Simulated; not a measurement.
# SmCo5, a composed functional: a self-consistent calculation at fixed positions

Program: an electronic-structure code (development build), plane waves with its own PAW datasets. The cell is a known structure type with other elements put in, at an estimated volume. It was generated, and needn't be a real material.

## Input

Lengths are in Å, energies in eV and positions fractional. Keys for the starting density, mixing and convergence are left out.

```yaml
crystal:
  lattice:
    - [0.0, 3.368536, 3.368536]
    - [3.368536, 0.0, 3.368536]
    - [3.368536, 3.368536, 0.0]
  atoms:
    - { symbol: Sm, position: [0.0, 0.0, 0.0], spin: 5.0 }
    - { symbol: Co, position: [0.625, 0.625, 0.625], spin: 3.0 }
    - { symbol: Co, position: [0.125, 0.625, 0.625], spin: 3.0 }
    - { symbol: Co, position: [0.625, 0.625, 0.125], spin: 3.0 }
    - { symbol: Co, position: [0.625, 0.125, 0.625], spin: 3.0 }
    - { symbol: Co, position: [0.25, 0.25, 0.25], spin: 3.0 }
kpoints:
  mp_grid: { grid: [3, 3, 3], shift: [0, 0, 0] }
magnetization:
  spin_polarized: true
scf:
  occupations: { method: fermi_dirac, width: 0.0245 }
hamiltonian:
  pseudopotentials: { kind: paw }
  xc:
    exchange: pbe
    correlation: pbe
    exx: { coeff: 0.132, omega: 0.316 }
basis:
  ecutwfc: 420
```

## Result

The hybrid ran on the mesh above. Its free energy and density were then corrected to a 5×5×5 mesh, by adding the change that a PBE run showed between the two meshes.

- Free energy: -33869.1627 eV per cell, -5644.8605 eV per atom (its zero depends on the PAW datasets)
- Valence electrons: 101
- Spin: collinear
- Total spin moment of the cell: about 2.6 μB

Electrons near each atom are the smooth valence density's integral over a sphere (radii in Å: Sm 1.40, Co 1.39). The spheres may overlap, only waves up to 11 Å⁻¹ are summed, and the values aren't ionic charges. The spin moments are the program's own, from other spheres that don't overlap.

| Atom | Electrons | Spin moment, μB |
|---|---|---|
| Sm 1 | 14.15 | -5.43 |
| Co 2 | 17.02 | 1.73 |
| Co 3 | 17.00 | 1.80 |
| Co 4 | 17.02 | 1.73 |
| Co 5 | 17.02 | 1.73 |
| Co 6 | 16.55 | 1.87 |

Long-wave Fourier components of the smooth valence density, as the integral over the cell of the density times exp(-iG·r), in electrons:

| h k l | d, Å | Re | Im |
|---|---|---|---|
| 0 0 1 | 3.890 | -9.08 | 5.85 |
| 0 1 0 | 3.890 | -9.08 | 5.85 |
| 1 0 0 | 3.890 | -9.09 | 5.87 |
| 1 1 1 | 3.890 | -9.08 | -5.85 |
| 0 1 1 | 3.369 | -3.64 | 0.01 |
| 1 0 1 | 3.369 | -3.64 | -0.01 |
| 1 1 0 | 3.369 | -3.64 | -0.01 |
| 1 2 1 | 2.382 | 17.5 | 0.00 |
| 2 1 1 | 2.382 | 17.6 | 0.01 |
| 0 1 -1 | 2.382 | 17.5 | 0.00 |
| 1 0 -1 | 2.382 | 17.6 | 0.01 |
| 1 1 2 | 2.382 | 17.5 | 0.00 |
| 1 -1 0 | 2.382 | 17.6 | 0.01 |
| 0 1 2 | 2.031 | 18.8 | 23.4 |

This state isn't known to be the ground state. The atoms' spin moments are those before the correction to the finer mesh. A hybrid can settle in a wrong state on a partly filled d or f shell, so these values are doubtful.
